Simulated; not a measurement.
# ZrCaB2O7, PBE: a self-consistent calculation at fixed positions

Program: an electronic-structure code (development build), plane waves with its own PAW datasets. The cell is a known structure type with other elements put in, then strained and with its atoms displaced. It was generated, and needn't be a real material.

## Input

Lengths are in Å, energies in eV and positions fractional. Keys for the starting density, mixing and convergence are left out.

```yaml
crystal:
  lattice:
    - [3.252647, 4.09649, -0.211566]
    - [3.473897, -4.271569, 0.056094]
    - [1.036196, 0.117585, -4.397559]
  atoms:
    - { symbol: Zr, position: [0.320648, 0.705954, 0.503584] }
    - { symbol: Ca, position: [0.719845, 0.294032, 0.477525] }
    - { symbol: B, position: [0.205756, 0.23142, 0.079894] }
    - { symbol: B, position: [0.780821, 0.797862, 0.898177] }
    - { symbol: O, position: [0.943768, 0.069447, 0.024403] }
    - { symbol: O, position: [0.373093, 0.387335, 0.744715] }
    - { symbol: O, position: [0.610521, 0.602989, 0.244295] }
    - { symbol: O, position: [0.342237, 0.029249, 0.257116] }
    - { symbol: O, position: [0.95578, 0.643725, 0.776268] }
    - { symbol: O, position: [0.103759, 0.393998, 0.301278] }
    - { symbol: O, position: [0.601117, 0.863091, 0.732543] }
kpoints:
  mp_grid: { grid: [4, 4, 4], shift: [0.0, 0.0, 0.0] }
magnetization:
  spin_polarized: false
scf:
  occupations: { method: fermi_dirac }
  lower_state_search: "off"
hamiltonian:
  pseudopotentials: { kind: paw }
  xc: pbe
basis:
  ecutwfc: 420
```

## Result

- Free energy: -10290.4746 eV per cell, -935.4977 eV per atom (its zero depends on the PAW datasets)
- Energy extrapolated to zero smearing: -10290.3113 eV per cell
- Valence electrons: 70
- k-points at the start of the run: 36
- Spin: not polarised

Electrons near each atom are the smooth valence density's integral over a sphere (radii in Å: Zr 1.40, Ca 1.40, B 1.15, O 0.95). The spheres may overlap, only waves up to 11 Å⁻¹ are summed, and the values aren't ionic charges.

| Atom | Electrons |
|---|---|
| Zr 1 | 10.78 |
| Ca 2 | 9.00 |
| B 3 | 3.81 |
| B 4 | 4.18 |
| O 5 | 5.63 |
| O 6 | 5.71 |
| O 7 | 5.72 |
| O 8 | 5.70 |
| O 9 | 5.82 |
| O 10 | 5.79 |
| O 11 | 5.86 |

Long-wave Fourier components of the smooth valence density, as its integral over the cell times exp(-iG·r), in electrons:

| h k l | d, Å | Re | Im |
|---|---|---|---|
| 0 1 0 | 5.303 | -6.15 | 2.52 |
| 1 0 0 | 4.970 | -5.00 | -1.96 |
| 0 0 1 | 4.365 | -8.72 | -1.29 |
| 1 -1 0 | 4.173 | -0.46 | 6.97 |
| 1 0 1 | 3.742 | 4.78 | 2.38 |
| 0 1 1 | 3.682 | 0.65 | -2.44 |
| 1 1 0 | 3.250 | -0.35 | -3.53 |
| 0 1 -1 | 3.126 | 15.2 | 0.09 |
| 1 -1 1 | 3.121 | 14.1 | 0.69 |
| 1 1 1 | 2.998 | -21.6 | -1.24 |
| 1 0 -1 | 2.955 | 12.2 | 2.85 |
| 1 -1 -1 | 2.921 | 15.0 | -1.34 |
| 0 2 0 | 2.651 | -2.65 | -0.11 |
| 1 -2 0 | 2.622 | 0.93 | 1.59 |

This state isn't known to be the ground state.
